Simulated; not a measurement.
# Cd2V4O8, r2SCAN: a self-consistent calculation at fixed positions

Program: an electronic-structure code (development build), plane waves with its own PAW datasets. The cell is a slab in vacuum. It was generated, and needn't be a real material.

## Input

Lengths are in Å, energies in eV and positions fractional. Keys for the starting density, mixing and convergence are left out.

```yaml
crystal:
  lattice:
    - [6.089368, 0.0, 0.0]
    - [3.076997, 5.260222, 0.0]
    - [0.0, 0.0, 16.895663]
  atoms:
    - { symbol: Cd, position: [0.328305, 0.331947, 0.262755] }
    - { symbol: Cd, position: [0.295013, 0.304922, 0.060421] }
    - { symbol: V, position: [0.815616, 0.824697, 0.165185] }
    - { symbol: V, position: [0.821483, 0.287334, 0.157712] }
    - { symbol: V, position: [0.322906, 0.840029, 0.154317] }
    - { symbol: V, position: [0.647878, 0.651573, 0.021069] }
    - { symbol: O, position: [0.512652, 0.524077, 0.100452] }
    - { symbol: O, position: [0.118376, 0.697563, 0.232104] }
    - { symbol: O, position: [0.922225, 0.502908, 0.085566] }
    - { symbol: O, position: [0.972354, 0.995605, 0.096401] }
    - { symbol: O, position: [0.516365, 0.906896, 0.089579] }
    - { symbol: O, position: [0.125206, 0.102149, 0.220166] }
    - { symbol: O, position: [0.66523, 0.612814, 0.202653] }
    - { symbol: O, position: [0.708086, 0.132341, 0.225092] }
kpoints:
  mp_grid: { grid: [4, 4, 1], shift: [0.5, 0.0, 0.0] }
magnetization:
  spin_polarized: false
scf:
  occupations: { method: gaussian, width: 0.01 }
  lower_state_search: "off"
hamiltonian:
  pseudopotentials: { kind: paw }
  xc: r2scan
basis:
  ecutwfc: 500
```

## Result

- Free energy: -32751.7201 eV per cell, -2339.4086 eV per atom (its zero depends on the PAW datasets)
- Energy extrapolated to zero smearing: -32751.7201 eV per cell
- Valence electrons: 140
- k-points at the start of the run: 8
- Spin: not polarised

Electrons near each atom are the smooth valence density's integral over a sphere (radii in Å: Cd 1.40, V 1.40, O 0.95). The spheres may overlap, only waves up to 11 Å⁻¹ are summed, and the values aren't ionic charges.

| Atom | Electrons |
|---|---|
| Cd 1 | 18.80 |
| Cd 2 | 18.83 |
| V 3 | 12.68 |
| V 4 | 13.67 |
| V 5 | 13.46 |
| V 6 | 13.07 |
| O 7 | 5.81 |
| O 8 | 5.67 |
| O 9 | 5.83 |
| O 10 | 5.71 |
| O 11 | 5.92 |
| O 12 | 5.72 |
| O 13 | 5.76 |
| O 14 | 5.76 |

Long-wave Fourier components of the smooth valence density, as its integral over the cell times exp(-iG·r), in electrons:

| h k l | d, Å | Re | Im |
|---|---|---|---|
| 0 0 1 | 16.896 | 74.3 | -97.2 |
| 0 0 2 | 8.448 | -20.8 | -75.7 |
| 0 0 3 | 5.632 | -26.8 | -11.1 |
| 1 1 0 | 5.284 | -13.1 | 0.18 |
| 0 1 0 | 5.260 | -11.0 | -8.33 |
| 1 0 0 | 5.256 | -11.9 | -5.98 |
| 1 1 1 | 5.043 | -3.22 | -9.49 |
| 1 1 -1 | 5.043 | -16.9 | -14.9 |
| 0 1 1 | 5.022 | -16.0 | 5.55 |
| 0 1 -1 | 5.022 | 1.56 | 0.24 |
| 1 0 1 | 5.019 | -14.9 | 7.73 |
| 1 0 -1 | 5.019 | -1.86 | 0.52 |
| 1 1 2 | 4.480 | -23.7 | -16.5 |
| 1 1 -2 | 4.480 | 0.59 | -15.5 |

This state isn't known to be the ground state.
